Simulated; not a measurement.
# PtK2Br6, PBE: a self-consistent calculation at fixed positions

Program: an electronic-structure code (development build), plane waves with its own PAW datasets. The cell matches entry 5910135 of the Crystallography Open Database, at 0.974 times its volume per atom.

## Input

Lengths are in Å, energies in eV and positions fractional. Keys for the starting density, mixing and convergence are left out.

```yaml
crystal:
  lattice:
    - [0.0, 5.128909, 5.128909]
    - [5.128909, 0.0, 5.128909]
    - [5.128909, 5.128909, 0.0]
  atoms:
    - { symbol: Pt, position: [0.0, 0.0, 0.0] }
    - { symbol: K, position: [0.25, 0.25, 0.25] }
    - { symbol: K, position: [0.75, 0.75, 0.75] }
    - { symbol: Br, position: [0.76, 0.24, 0.24] }
    - { symbol: Br, position: [0.24, 0.76, 0.24] }
    - { symbol: Br, position: [0.24, 0.76, 0.76] }
    - { symbol: Br, position: [0.76, 0.24, 0.76] }
    - { symbol: Br, position: [0.24, 0.24, 0.76] }
    - { symbol: Br, position: [0.76, 0.76, 0.24] }
kpoints:
  mp_grid: { grid: [3, 3, 3], shift: [0.0, 0.0, 0.0] }
magnetization:
  spin_polarized: false
scf:
  occupations: { method: fermi_dirac }
  lower_state_search: "off"
hamiltonian:
  pseudopotentials: { kind: paw }
  xc: pbe
basis:
  ecutwfc: 420
```

## Result

- Free energy: -32306.5558 eV per cell, -3589.6173 eV per atom (its zero depends on the PAW datasets)
- Energy extrapolated to zero smearing: -32306.5553 eV per cell
- Valence electrons: 78
- k-points at the start of the run: 4
- Spin: not polarised

Electrons near each atom are the smooth valence density's integral over a sphere (radii in Å: Pt 1.40, K 1.40, Br 1.40). The spheres may overlap, only waves up to 11 Å⁻¹ are summed, and the values aren't ionic charges.

| Atom | Electrons |
|---|---|
| Pt 1 | 17.10 |
| K 2 | 7.79 |
| K 3 | 7.79 |
| Br 4 | 6.11 |
| Br 5 | 6.11 |
| Br 6 | 6.11 |
| Br 7 | 6.11 |
| Br 8 | 6.11 |
| Br 9 | 6.11 |

Long-wave Fourier components of the smooth valence density, as its integral over the cell times exp(-iG·r), in electrons:

| h k l | d, Å | Re | Im |
|---|---|---|---|
| 0 0 1 | 5.922 | 17.6 | 0.00 |
| 0 1 0 | 5.922 | 17.6 | 0.00 |
| 1 0 0 | 5.922 | 17.6 | 0.00 |
| 1 1 1 | 5.922 | 17.6 | 0.00 |
| 0 1 1 | 5.129 | 11.1 | 0.00 |
| 1 0 1 | 5.129 | 11.1 | 0.00 |
| 1 1 0 | 5.129 | 11.1 | 0.00 |
| 0 1 -1 | 3.627 | 16.4 | 0.00 |
| 1 0 -1 | 3.627 | 16.4 | 0.00 |
| 1 1 2 | 3.627 | 16.4 | 0.00 |
| 1 2 1 | 3.627 | 16.4 | 0.00 |
| 1 -1 0 | 3.627 | 16.4 | 0.00 |
| 2 1 1 | 3.627 | 16.4 | 0.00 |
| 0 1 2 | 3.093 | 10.7 | 0.00 |

This state isn't known to be the ground state.
